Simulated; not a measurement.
# O2SrY, r2SCAN: a self-consistent calculation at fixed positions

Program: an electronic-structure code (development build), plane waves with its own PAW datasets. The cell is a known structure type with other elements put in, then strained and with its atoms displaced. It was generated, and needn't be a real material.

## Input

Lengths are in Å, energies in eV and positions fractional. Keys for the starting density, mixing and convergence are left out.

```yaml
crystal:
  lattice:
    - [1.637924, 2.806554, 0.00863]
    - [-1.645568, 2.810967, -0.011161]
    - [0.039752, -1.875254, 6.321994]
  atoms:
    - { symbol: O, position: [0.2417, 0.177495, 0.656286] }
    - { symbol: O, position: [0.753258, 0.755491, 0.333941] }
    - { symbol: Sr, position: [0.509676, 0.488982, 0.487331] }
    - { symbol: "Y", position: [0.030963, 0.975472, 0.0008] }
kpoints:
  mp_grid: { grid: [6, 6, 3], shift: [0.0, 0.5, 0.0] }
magnetization:
  spin_polarized: false
scf:
  occupations: { method: fermi_dirac, width: 0.0219 }
  lower_state_search: "off"
hamiltonian:
  pseudopotentials: { kind: paw }
  xc: r2scan
basis:
  ecutwfc: 500
```

## Result

- Free energy: -8552.2600 eV per cell, -2138.0650 eV per atom (its zero depends on the PAW datasets)
- Energy extrapolated to zero smearing: -8552.2584 eV per cell
- Valence electrons: 33
- k-points at the start of the run: 54
- Spin: not polarised

Electrons near each atom are the smooth valence density's integral over a sphere (radii in Å: O 0.95, Sr 1.40, Y 1.40). The spheres may overlap, only waves up to 11 Å⁻¹ are summed, and the values aren't ionic charges.

| Atom | Electrons |
|---|---|
| O 1 | 5.72 |
| O 2 | 5.77 |
| Sr 3 | 9.06 |
| Y 4 | 8.85 |

Long-wave Fourier components of the smooth valence density, as its integral over the cell times exp(-iG·r), in electrons:

| h k l | d, Å | Re | Im |
|---|---|---|---|
| 0 0 1 | 6.321 | -5.40 | -0.86 |
| 0 0 2 | 3.160 | 6.41 | 0.48 |
| 1 0 0 | 2.804 | 0.64 | -0.67 |
| 0 1 0 | 2.802 | 2.38 | 0.85 |
| 1 1 -1 | 2.779 | 2.71 | 0.57 |
| 0 1 -1 | 2.727 | 0.79 | -0.76 |
| 1 0 -1 | 2.706 | 1.31 | -1.35 |
| 1 1 0 | 2.692 | 0.80 | -1.95 |
| 1 0 1 | 2.441 | 14.0 | -0.42 |
| 0 1 1 | 2.424 | 12.6 | 2.40 |
| 1 1 -2 | 2.417 | 12.5 | 0.25 |
| 0 1 -2 | 2.284 | 5.82 | 1.66 |
| 1 0 -2 | 2.258 | 6.73 | -0.29 |
| 1 1 1 | 2.256 | 5.53 | 0.89 |

This state isn't known to be the ground state.
